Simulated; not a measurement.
# TiAl3, HSE06: a self-consistent calculation at fixed positions

Program: an electronic-structure code (development build), plane waves with its own PAW datasets. The cell is a known structure type with other elements put in, then strained and with its atoms displaced. It was generated, and needn't be a real material.

## Input

Lengths are in Å, energies in eV and positions fractional. Keys for the starting density, mixing and convergence are left out.

```yaml
crystal:
  lattice:
    - [-0.003872, 3.640104, 0.011634]
    - [3.692377, -0.003872, 0.032314]
    - [1.80833, 1.805183, -4.115406]
  atoms:
    - { symbol: Ti, position: [0.513097, 0.498359, 0.988775], spin: 1.0 }
    - { symbol: Al, position: [0.057231, 0.00078, 0.017777] }
    - { symbol: Al, position: [0.701189, 0.212339, 0.541523] }
    - { symbol: Al, position: [0.246628, 0.729088, 0.514964] }
kpoints:
  mp_grid: { grid: [3, 3, 3], shift: [0, 0, 0] }
magnetization:
  spin_polarized: true
scf:
  occupations: { method: fermi_dirac }
hamiltonian:
  pseudopotentials: { kind: paw }
  xc: hse06
basis:
  ecutwfc: 420
```

## Result

The hybrid ran on the mesh above. Its free energy and density were then corrected to a 5×5×4 mesh, by adding the change that a PBE run showed between the two meshes.

- Free energy: -4113.2864 eV per cell, -1028.3216 eV per atom (its zero depends on the PAW datasets)
- Valence electrons: 21
- k-points at the start of the run: 14
- Spin: collinear, with every site's spin moment under 0.01 μB

Electrons near each atom are the smooth valence density's integral over a sphere (radii in Å: Ti 1.40, Al 1.40). The spheres may overlap, only waves up to 11 Å⁻¹ are summed, and the values aren't ionic charges.

| Atom | Electrons |
|---|---|
| Ti 1 | 11.27 |
| Al 2 | 2.61 |
| Al 3 | 2.61 |
| Al 4 | 2.58 |

Long-wave Fourier components of the smooth valence density, as its integral over the cell times exp(-iG·r), in electrons:

| h k l | d, Å | Re | Im |
|---|---|---|---|
| 0 0 1 | 4.137 | 7.75 | 1.00 |
| 0 1 0 | 3.394 | -7.12 | -0.07 |
| 0 1 1 | 3.350 | -7.10 | -0.75 |
| 1 0 0 | 3.340 | -7.46 | 0.30 |
| 1 0 1 | 3.324 | -7.12 | -0.31 |
| 1 -1 0 | 2.595 | 6.10 | -0.68 |
| 1 1 1 | 2.589 | 6.10 | -0.21 |
| 0 1 -1 | 2.228 | -5.36 | 0.31 |
| 1 1 0 | 2.212 | 5.20 | -0.41 |
| 1 -1 1 | 2.206 | 5.19 | -0.07 |
| 1 0 -1 | 2.205 | -5.28 | 0.82 |
| 1 0 2 | 2.192 | -5.25 | -0.28 |
| 0 1 2 | 2.191 | -5.21 | -0.77 |
| 1 -1 -1 | 2.191 | 5.06 | -0.87 |

This state isn't known to be the ground state.
